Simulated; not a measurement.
# S2Mn3SiGa2, r2SCAN with spin-orbit coupling: a self-consistent calculation at fixed positions

Program: an electronic-structure code (development build), plane waves with its own PAW datasets. The cell is a crystal's, with a point defect. It was generated, and needn't be a real material.

## Input

Lengths are in Å, energies in eV and positions fractional. Keys for the starting density, mixing and convergence are left out.

```yaml
crystal:
  lattice:
    - [6.678163, 0.219147, -0.055507]
    - [-3.149295, 5.790355, -0.070721]
    - [-0.03394, -0.069527, 4.09625]
  atoms:
    - { symbol: S, position: [0.400682, 0.417047, 0.497923] }
    - { symbol: S, position: [0.050084, 0.58612, 0.480634] }
    - { symbol: Mn, position: [0.253702, 0.980035, 0.005436] }
    - { symbol: Mn, position: [0.749141, 0.774515, 0.946] }
    - { symbol: Mn, position: [0.014355, 0.282202, 0.985994] }
    - { symbol: Si, position: [0.993598, 0.013508, 0.500856] }
    - { symbol: Ga, position: [0.309115, 0.69949, 0.942711] }
    - { symbol: Ga, position: [0.617409, 0.337964, 0.976988] }
kpoints:
  mp_grid: { grid: [3, 3, 5], shift: [0.5, 0.5, 0.0] }
magnetization:
  noncollinear: true
  spin_orbit: true
scf:
  occupations: { method: fermi_dirac }
hamiltonian:
  pseudopotentials: { kind: paw_fr }
  xc: r2scan
total_charge: -1
basis:
  ecutwfc: 500
```

## Result

- Free energy: -21715.4615 eV per cell, -2714.4327 eV per atom (its zero depends on the PAW datasets)
- Energy extrapolated to zero smearing: -21715.1958 eV per cell
- Valence electrons: 88
- k-points at the start of the run: 23
- Spin: spinor wavefunctions, with every site's spin moment under 0.01 μB

Electrons near each atom are the smooth valence density's integral over a sphere (radii in Å: S 1.32, Mn 1.40, Si 1.40, Ga 1.40). The spheres may overlap, only waves up to 11 Å⁻¹ are summed, and the values aren't ionic charges.

| Atom | Electrons |
|---|---|
| S 1 | 5.17 |
| S 2 | 5.23 |
| Mn 3 | 14.57 |
| Mn 4 | 14.14 |
| Mn 5 | 14.19 |
| Si 6 | 3.16 |
| Ga 7 | 12.48 |
| Ga 8 | 11.95 |

Long-wave Fourier components of the smooth valence density, as its integral over the cell times exp(-iG·r), in electrons:

| h k l | d, Å | Re | Im |
|---|---|---|---|
| 1 0 0 | 5.969 | 3.80 | -8.41 |
| 0 1 0 | 5.888 | -2.40 | 2.82 |
| 1 -1 0 | 5.648 | 1.53 | -2.03 |
| 0 0 1 | 4.094 | 46.1 | 9.41 |
| 1 1 0 | 3.482 | 6.61 | -12.9 |
| 1 0 -1 | 3.425 | 0.42 | 0.62 |
| 0 1 -1 | 3.414 | 11.2 | 2.79 |
| 2 -1 0 | 3.333 | -0.84 | 32.8 |
| 1 0 1 | 3.330 | -3.30 | -2.60 |
| 1 -1 1 | 3.320 | -5.52 | -0.75 |
| 0 1 1 | 3.311 | 2.07 | 0.07 |
| 1 -1 -1 | 3.310 | 0.06 | -2.85 |
| 1 -2 0 | 3.291 | 7.53 | -12.2 |
| 2 0 0 | 2.985 | -12.4 | -3.26 |

A later search on this cell and these settings reached a state 858 meV per atom lower, so the state above isn't the ground state.
